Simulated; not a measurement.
# AsGe, RPBE: a self-consistent calculation at fixed positions

Program: an electronic-structure code (development build), plane waves with its own PAW datasets. The cell is disordered. It was generated, and needn't be a real material.

## Input

Lengths are in Å, energies in eV and positions fractional. Keys for the starting density, mixing and convergence are left out.

```yaml
crystal:
  lattice:
    - [3.204626, 0.07985, 0.244261]
    - [-0.157331, 4.06604, 0.471458]
    - [0.196565, -0.114316, 3.152521]
  atoms:
    - { symbol: As, position: [0.352735, 0.315184, 0.608911] }
    - { symbol: Ge, position: [0.77666, 0.845006, 0.131269] }
kpoints:
  mp_grid: { grid: [6, 5, 6], shift: [0.0, 0.0, 0.5] }
magnetization:
  spin_polarized: false
scf:
  occupations: { method: fermi_dirac, width: 0.0293 }
  lower_state_search: "off"
hamiltonian:
  pseudopotentials: { kind: paw }
  xc: rpbe
basis:
  ecutwfc: 420
```

## Result

- Free energy: -9161.9274 eV per cell, -4580.9637 eV per atom (its zero depends on the PAW datasets)
- Energy extrapolated to zero smearing: -9161.9251 eV per cell
- Valence electrons: 29
- k-points at the start of the run: 90
- Spin: not polarised

Electrons near each atom are the smooth valence density's integral over a sphere (radii in Å: As 1.40, Ge 1.40). The spheres may overlap, only waves up to 11 Å⁻¹ are summed, and the values aren't ionic charges.

| Atom | Electrons |
|---|---|
| As 1 | 13.80 |
| Ge 2 | 12.63 |

Long-wave Fourier components of the smooth valence density, as its integral over the cell times exp(-iG·r), in electrons:

| h k l | d, Å | Re | Im |
|---|---|---|---|
| 0 1 0 | 4.084 | 1.55 | -1.63 |
| 1 0 0 | 3.184 | -4.60 | 1.48 |
| 0 0 1 | 3.121 | -1.30 | -0.72 |
| 0 1 1 | 2.579 | 16.6 | 5.42 |
| 1 -1 0 | 2.530 | 16.4 | 1.52 |
| 1 1 0 | 2.492 | -10.5 | 13.5 |
| 1 0 1 | 2.400 | 15.2 | 6.58 |
| 0 1 -1 | 2.392 | -4.16 | 16.2 |
| 1 1 1 | 2.114 | -1.11 | 0.19 |
| 1 0 -1 | 2.090 | -4.87 | 13.4 |
| 0 2 0 | 2.042 | -7.66 | 12.1 |
| 1 -1 1 | 2.027 | 2.42 | 2.90 |
| 1 -1 -1 | 1.909 | -3.89 | 3.71 |
| 1 1 -1 | 1.815 | -0.72 | -2.72 |

This state isn't known to be the ground state.
